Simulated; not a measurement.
# MnGa6Gd2, r2SCAN: a self-consistent calculation at fixed positions

Program: an electronic-structure code (development build), plane waves with its own PAW datasets. The cell is strained, with displaced atoms. It was generated, and needn't be a real material.

## Input

Lengths are in Å, energies in eV and positions fractional. Keys for the starting density, mixing and convergence are left out.

```yaml
crystal:
  lattice:
    - [-0.140772, 4.398017, 4.429298]
    - [4.147118, -0.069261, 4.357787]
    - [4.231659, 4.411047, -0.153802]
  atoms:
    - { symbol: Mn, position: [0.501688, 0.514651, 0.513157], spin: 4.5 }
    - { symbol: Ga, position: [0.766985, 0.230479, 0.246819], spin: 0.0 }
    - { symbol: Ga, position: [0.199782, 0.770968, 0.256479], spin: 0.0 }
    - { symbol: Ga, position: [0.212439, 0.734451, 0.819561], spin: 0.0 }
    - { symbol: Ga, position: [0.81966, 0.225323, 0.753048], spin: 0.0 }
    - { symbol: Ga, position: [0.237441, 0.262111, 0.774177], spin: 0.0 }
    - { symbol: Ga, position: [0.785065, 0.779326, 0.230902], spin: 0.0 }
    - { symbol: Gd, position: [0.248696, 0.271079, 0.222188], spin: -7.0 }
    - { symbol: Gd, position: [0.761705, 0.749494, 0.728301], spin: 7.0 }
kpoints:
  mp_grid: { grid: [4, 4, 4], shift: [0.0, 0.0, 0.5] }
magnetization:
  spin_polarized: true
scf:
  occupations: { method: fermi_dirac, width: 0.049 }
hamiltonian:
  pseudopotentials: { kind: paw }
  xc: r2scan
basis:
  ecutwfc: 500
```

## Result

- Free energy: -45341.7781 eV per cell, -5037.9753 eV per atom (its zero depends on the PAW datasets)
- Energy extrapolated to zero smearing: -45341.7654 eV per cell
- Valence electrons: 129
- k-points at the start of the run: 32
- Spin: collinear
- Total spin moment of the cell: about 2.5 μB

Electrons near each atom are the smooth valence density's integral over a sphere (radii in Å: Mn 1.40, Ga 1.40, Gd 1.40). The spheres may overlap, only waves up to 11 Å⁻¹ are summed, and the values aren't ionic charges. The spin moments are the program's own, from other spheres that don't overlap.

| Atom | Electrons | Spin moment, μB |
|---|---|---|
| Mn 1 | 14.77 | 2.67 |
| Ga 2 | 12.12 | -0.03 |
| Ga 3 | 12.16 | -0.03 |
| Ga 4 | 12.26 | -0.03 |
| Ga 5 | 12.06 | -0.02 |
| Ga 6 | 12.16 | -0.02 |
| Ga 7 | 12.21 | -0.03 |
| Gd 8 | 15.77 | -7.04 |
| Gd 9 | 15.74 | 7.05 |

Long-wave Fourier components of the smooth valence density, as its integral over the cell times exp(-iG·r), in electrons:

| h k l | d, Å | Re | Im |
|---|---|---|---|
| 0 0 1 | 5.160 | -4.71 | 0.06 |
| 1 0 0 | 5.144 | 3.56 | -0.39 |
| 0 1 0 | 5.028 | -10.3 | 1.25 |
| 1 1 1 | 4.924 | -4.59 | 1.64 |
| 1 1 0 | 4.465 | 6.83 | 8.26 |
| 1 0 1 | 4.438 | 8.47 | -7.65 |
| 0 1 1 | 4.255 | 7.32 | -6.04 |
| 0 1 -1 | 3.178 | 12.4 | 2.22 |
| 1 0 -1 | 3.163 | 14.8 | -7.53 |
| 2 1 1 | 3.118 | 17.7 | 6.37 |
| 1 -1 0 | 3.093 | 15.9 | 4.64 |
| 1 1 2 | 3.051 | 13.5 | 3.63 |
| 1 2 1 | 3.004 | 13.5 | 0.56 |
| 1 1 -1 | 2.730 | -14.4 | 3.93 |

This state isn't known to be the ground state.
